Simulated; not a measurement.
# Cu2Se4Ga2, r2SCAN: a self-consistent calculation at fixed positions

Program: an electronic-structure code (development build), plane waves with its own PAW datasets. The cell is a known structure type with other elements put in, at an estimated volume. It was generated, and needn't be a real material.

## Input

Lengths are in Å, energies in eV and positions fractional. Keys for the starting density, mixing and convergence are left out.

```yaml
crystal:
  lattice:
    - [0.0, 5.616945, 0.0]
    - [5.616945, 0.0, 0.0]
    - [2.808472, 2.808472, -5.580398]
  atoms:
    - { symbol: Cu, position: [0.0, 0.0, 0.0] }
    - { symbol: Cu, position: [0.75, 0.25, 0.5] }
    - { symbol: Se, position: [0.375, 0.375, 0.75] }
    - { symbol: Se, position: [0.625, 0.125, 0.25] }
    - { symbol: Se, position: [0.875, 0.875, 0.75] }
    - { symbol: Se, position: [0.125, 0.625, 0.25] }
    - { symbol: Ga, position: [0.5, 0.5, 0.0] }
    - { symbol: Ga, position: [0.25, 0.75, 0.5] }
kpoints:
  mp_grid: { grid: [4, 4, 3], shift: [0.0, 0.0, 0.0] }
magnetization:
  spin_polarized: false
scf:
  occupations: { method: methfessel_paxton, width: 0.1225 }
  lower_state_search: "off"
hamiltonian:
  pseudopotentials: { kind: paw }
  xc: r2scan
basis:
  ecutwfc: 500
```

## Result

- Free energy: -42760.0963 eV per cell, -5345.0120 eV per atom (its zero depends on the PAW datasets)
- Energy extrapolated to zero smearing: -42760.0963 eV per cell
- Valence electrons: 128
- k-points at the start of the run: 17
- Spin: not polarised

Electrons near each atom are the smooth valence density's integral over a sphere (radii in Å: Cu 1.40, Se 1.40, Ga 1.40). The spheres may overlap, only waves up to 11 Å⁻¹ are summed, and the values aren't ionic charges.

| Atom | Electrons |
|---|---|
| Cu 1 | 18.54 |
| Cu 2 | 18.54 |
| Se 3 | 15.16 |
| Se 4 | 15.16 |
| Se 5 | 15.16 |
| Se 6 | 15.16 |
| Ga 7 | 12.07 |
| Ga 8 | 12.07 |

Long-wave Fourier components of the smooth valence density, as its integral over the cell times exp(-iG·r), in electrons:

| h k l | d, Å | Re | Im |
|---|---|---|---|
| 0 1 1 | 5.017 | 6.06 | 6.06 |
| 1 0 0 | 5.017 | 6.06 | 6.06 |
| 1 0 1 | 5.017 | 6.06 | -6.06 |
| 0 1 0 | 5.017 | 6.06 | -6.06 |
| 1 -1 -1 | 3.236 | 48.9 | -45.7 |
| 1 1 0 | 3.236 | 48.9 | 45.7 |
| 1 1 2 | 3.236 | 48.9 | -45.7 |
| 1 -1 1 | 3.236 | 48.9 | 45.7 |
| 0 1 2 | 3.102 | 5.70 | -5.70 |
| 0 1 -1 | 3.102 | 5.70 | 5.70 |
| 1 0 -1 | 3.102 | 5.70 | -5.70 |
| 1 0 2 | 3.102 | 5.70 | 5.70 |
| 0 2 1 | 2.808 | 4.09 | 0.00 |
| 2 0 1 | 2.808 | 4.09 | 0.00 |

This state isn't known to be the ground state.
